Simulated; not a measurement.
# O8Be6Sr2, PBE: a self-consistent calculation at fixed positions

Program: an electronic-structure code (development build), plane waves with its own PAW datasets. The cell is strained, with displaced atoms. It was generated, and needn't be a real material.

## Input

Lengths are in Å, energies in eV and positions fractional. Keys for the starting density, mixing and convergence are left out.

```yaml
crystal:
  lattice:
    - [4.613904, 0.052193, 0.013031]
    - [-2.261751, 3.951742, -0.095434]
    - [0.025318, -0.199493, 9.238765]
  atoms:
    - { symbol: O, position: [0.671461, 0.322658, 0.259282] }
    - { symbol: O, position: [0.362499, 0.678163, 0.753989] }
    - { symbol: Be, position: [0.993242, 0.008077, 0.021466] }
    - { symbol: Be, position: [0.987755, 0.987381, 0.488975] }
    - { symbol: O, position: [0.684788, 0.002099, 0.99378] }
    - { symbol: O, position: [0.293871, 0.328762, 0.517834] }
    - { symbol: O, position: [0.0022, 0.637561, 0.006335] }
    - { symbol: O, position: [0.670077, 0.966275, 0.495243] }
    - { symbol: O, position: [0.298189, 0.336423, 0.01829] }
    - { symbol: O, position: [0.032139, 0.684348, 0.512293] }
    - { symbol: Sr, position: [0.361644, 0.646201, 0.231041] }
    - { symbol: Sr, position: [0.650295, 0.333886, 0.752539] }
    - { symbol: Be, position: [0.303714, 0.697431, 0.576892] }
    - { symbol: Be, position: [0.340351, 0.638829, 0.932885] }
    - { symbol: Be, position: [0.604056, 0.288234, 0.059897] }
    - { symbol: Be, position: [0.689243, 0.369853, 0.430872] }
kpoints:
  mp_grid: { grid: [5, 5, 2], shift: [0.0, 0.5, 0.0] }
magnetization:
  spin_polarized: false
scf:
  occupations: { method: fermi_dirac }
  lower_state_search: "off"
hamiltonian:
  pseudopotentials: { kind: paw }
  xc: pbe
basis:
  ecutwfc: 420
```

## Result

- Free energy: -12204.5761 eV per cell, -762.7860 eV per atom (its zero depends on the PAW datasets)
- Energy extrapolated to zero smearing: -12204.5761 eV per cell
- Valence electrons: 80
- k-points at the start of the run: 26
- Spin: not polarised

Electrons near each atom are the smooth valence density's integral over a sphere (radii in Å: O 0.95, Be 1.31, Sr 1.40). The spheres may overlap, only waves up to 11 Å⁻¹ are summed, and the values aren't ionic charges.

| Atom | Electrons |
|---|---|
| O 1 | 5.72 |
| O 2 | 5.75 |
| Be 3 | 5.08 |
| Be 4 | 5.65 |
| O 5 | 5.93 |
| O 6 | 5.80 |
| O 7 | 5.77 |
| O 8 | 5.85 |
| O 9 | 6.01 |
| O 10 | 6.00 |
| Sr 11 | 8.13 |
| Sr 12 | 8.05 |
| Be 13 | 5.21 |
| Be 14 | 4.41 |
| Be 15 | 3.85 |
| Be 16 | 3.36 |

Long-wave Fourier components of the smooth valence density, as the integral over the cell of the density times exp(-iG·r), in electrons:

| h k l | d, Å | Re | Im |
|---|---|---|---|
| 0 0 1 | 9.232 | 0.94 | 0.16 |
| 0 0 2 | 4.616 | 13.1 | -3.61 |
| 1 0 0 | 4.030 | -10.9 | -1.00 |
| 0 1 0 | 3.974 | -11.8 | 0.42 |
| 1 -1 0 | 3.951 | -8.93 | 4.86 |
| 1 0 -1 | 3.716 | -0.97 | 0.69 |
| 0 1 -1 | 3.710 | -0.77 | -1.78 |
| 1 0 1 | 3.671 | 0.01 | -0.18 |
| 1 -1 1 | 3.668 | 0.11 | 0.83 |
| 1 -1 -1 | 3.597 | -1.88 | 1.89 |
| 0 1 1 | 3.593 | -2.77 | -0.76 |
| 0 1 -2 | 3.079 | 9.33 | -1.01 |
| 0 0 3 | 3.077 | -1.33 | 0.00 |
| 1 0 -2 | 3.061 | 18.2 | -1.63 |

This state isn't known to be the ground state.
